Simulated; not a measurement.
# Br2O2Sc2, revPBE: a self-consistent calculation at fixed positions

Program: an electronic-structure code (development build), plane waves with its own PAW datasets. The cell matches entry 2206575 of the Crystallography Open Database, at 1.010 times its volume per atom.

## Input

Lengths are in Å, energies in eV and positions fractional. Keys for the starting density, mixing and convergence are left out.

```yaml
crystal:
  lattice:
    - [3.562602, 0.0, 0.0]
    - [0.0, 3.967778, 0.0]
    - [0.0, 0.0, 8.729654]
  atoms:
    - { symbol: Br, position: [0.25, 0.25, 0.16758] }
    - { symbol: Br, position: [0.75, 0.75, 0.83242] }
    - { symbol: O, position: [0.75, 0.75, 0.4679] }
    - { symbol: O, position: [0.25, 0.25, 0.5321] }
    - { symbol: Sc, position: [0.75, 0.25, 0.39341] }
    - { symbol: Sc, position: [0.25, 0.75, 0.60659] }
kpoints:
  mp_grid: { grid: [5, 5, 2], shift: [0.5, 0.0, 0.0] }
magnetization:
  spin_polarized: false
scf:
  occupations: { method: fermi_dirac }
  lower_state_search: "off"
hamiltonian:
  pseudopotentials: { kind: paw }
  xc: revpbe
basis:
  ecutwfc: 420
```

## Result

- Free energy: -11002.1671 eV per cell, -1833.6945 eV per atom (its zero depends on the PAW datasets)
- Energy extrapolated to zero smearing: -11002.1671 eV per cell
- Valence electrons: 48
- k-points at the start of the run: 18
- Spin: not polarised

Electrons near each atom are the smooth valence density's integral over a sphere (radii in Å: Br 1.40, O 0.95, Sc 1.40). The spheres may overlap, only waves up to 11 Å⁻¹ are summed, and the values aren't ionic charges.

| Atom | Electrons |
|---|---|
| Br 1 | 6.14 |
| Br 2 | 6.14 |
| O 3 | 5.76 |
| O 4 | 5.76 |
| Sc 5 | 9.84 |
| Sc 6 | 9.84 |

Long-wave Fourier components of the smooth valence density, as the integral over the cell of the density times exp(-iG·r), in electrons:

| h k l | d, Å | Re | Im |
|---|---|---|---|
| 0 0 1 | 8.730 | -20.8 | 0.00 |
| 0 0 2 | 4.365 | 8.69 | 0.00 |
| 0 1 1 | 3.612 | -13.6 | 0.00 |
| 0 1 -1 | 3.612 | 13.6 | 0.00 |
| 1 0 1 | 3.299 | 4.31 | 0.00 |
| 1 0 -1 | 3.299 | -4.31 | 0.00 |
| 0 1 2 | 2.936 | 3.89 | 0.00 |
| 0 1 -2 | 2.936 | -3.89 | 0.00 |
| 0 0 3 | 2.910 | -7.65 | 0.00 |
| 1 0 2 | 2.760 | -18.9 | 0.00 |
| 1 0 -2 | 2.760 | 18.9 | 0.00 |
| 1 1 0 | 2.651 | -1.46 | 0.00 |
| 1 -1 0 | 2.651 | 1.46 | 0.00 |
| 1 1 1 | 2.537 | -2.49 | 0.00 |

This state isn't known to be the ground state.
